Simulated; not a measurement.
# Ir8Eu4, PBE +U: a self-consistent calculation at fixed positions

Program: an electronic-structure code (development build), plane waves with its own PAW datasets. The cell is a known structure type with other elements put in, at an estimated volume. It was generated, and needn't be a real material.

## Input

Lengths are in Å, energies in eV and positions fractional. Keys for the starting density, mixing and convergence are left out.

```yaml
crystal:
  lattice:
    - [3.90962602, 3.90962602, 7.81925203]
    - [7.81925203, 3.90962602, 3.90962602]
    - [3.90962602, 7.81925203, 3.90962602]
  atoms:
    - { symbol: Ir, position: [0.3125, 0.3125, 0.3125] }
    - { symbol: Ir, position: [0.8125, 0.8125, 0.8125] }
    - { symbol: Ir, position: [0.0625, 0.5625, 0.0625] }
    - { symbol: Ir, position: [0.5625, 0.0625, 0.5625] }
    - { symbol: Ir, position: [0.0625, 0.5625, 0.5625] }
    - { symbol: Ir, position: [0.5625, 0.0625, 0.0625] }
    - { symbol: Ir, position: [0.0625, 0.0625, 0.5625] }
    - { symbol: Ir, position: [0.5625, 0.5625, 0.0625] }
    - { symbol: Eu, position: [0.0, 0.0, 0.0] }
    - { symbol: Eu, position: [0.5, 0.5, 0.5] }
    - { symbol: Eu, position: [0.125, 0.125, 0.125] }
    - { symbol: Eu, position: [0.625, 0.625, 0.625] }
kpoints:
  mp_grid: { grid: [4, 4, 4], shift: [0.0, 0.0, 0.0] }
magnetization:
  spin_polarized: true
scf:
  occupations: { method: fermi_dirac }
hamiltonian:
  pseudopotentials: { kind: paw }
  xc: pbe
  hubbard:
    projectors: all-electron-ortho-atomic
    sites:
      - { species: Eu, l: f, u_eff: 6.14 }
      - { species: Ir, l: d, u_eff: 3.72 }
basis:
  ecutwfc: 420
```

## Result

- Free energy: -130528.5223 eV per cell, -10877.3769 eV per atom (its zero depends on the PAW datasets)
- Energy extrapolated to zero smearing: -130528.4037 eV per cell
- Valence electrons: 204
- k-points at the start of the run: 13
- Spin: collinear

Electrons near each atom are the smooth valence density's integral over a sphere (radii in Å: Ir 1.40, Eu 1.40). The spheres may overlap, only waves up to 11 Å⁻¹ are summed, and the values aren't ionic charges. The spin moments are the program's own, from other spheres that don't overlap.

| Atom | Electrons | Spin moment, μB |
|---|---|---|
| Ir 1 | 15.97 | -0.51 |
| Ir 2 | 15.97 | -0.51 |
| Ir 3 | 15.96 | -0.56 |
| Ir 4 | 15.96 | -0.56 |
| Ir 5 | 15.96 | -0.56 |
| Ir 6 | 15.96 | -0.56 |
| Ir 7 | 15.96 | -0.56 |
| Ir 8 | 15.96 | -0.56 |
| Eu 9 | 14.92 | 6.93 |
| Eu 10 | 14.92 | 6.93 |
| Eu 11 | 14.92 | 6.93 |
| Eu 12 | 14.92 | 6.93 |

Long-wave Fourier components of the smooth valence density, as its integral over the cell times exp(-iG·r), in electrons:

| h k l | d, Å | Re | Im |
|---|---|---|---|
| 2 2 2 | 4.514 | -11.9 | -11.9 |
| 1 1 0 | 4.514 | -12.0 | 12.0 |
| 0 1 1 | 4.514 | -12.0 | 12.0 |
| 1 0 1 | 4.514 | -12.0 | 12.0 |
| 3 2 3 | 2.764 | 35.9 | 0.00 |
| 2 3 3 | 2.764 | 35.9 | 0.00 |
| 3 3 2 | 2.764 | 35.9 | 0.00 |
| 1 0 -1 | 2.764 | 35.9 | 0.00 |
| 0 1 -1 | 2.764 | 35.9 | 0.00 |
| 1 -1 0 | 2.764 | 35.9 | 0.00 |
| 3 3 4 | 2.358 | 36.5 | -36.5 |
| 4 3 3 | 2.358 | 36.5 | -36.5 |
| 3 4 3 | 2.358 | 36.5 | -36.5 |
| 1 2 3 | 2.358 | 36.5 | 36.5 |

This state isn't known to be the ground state.
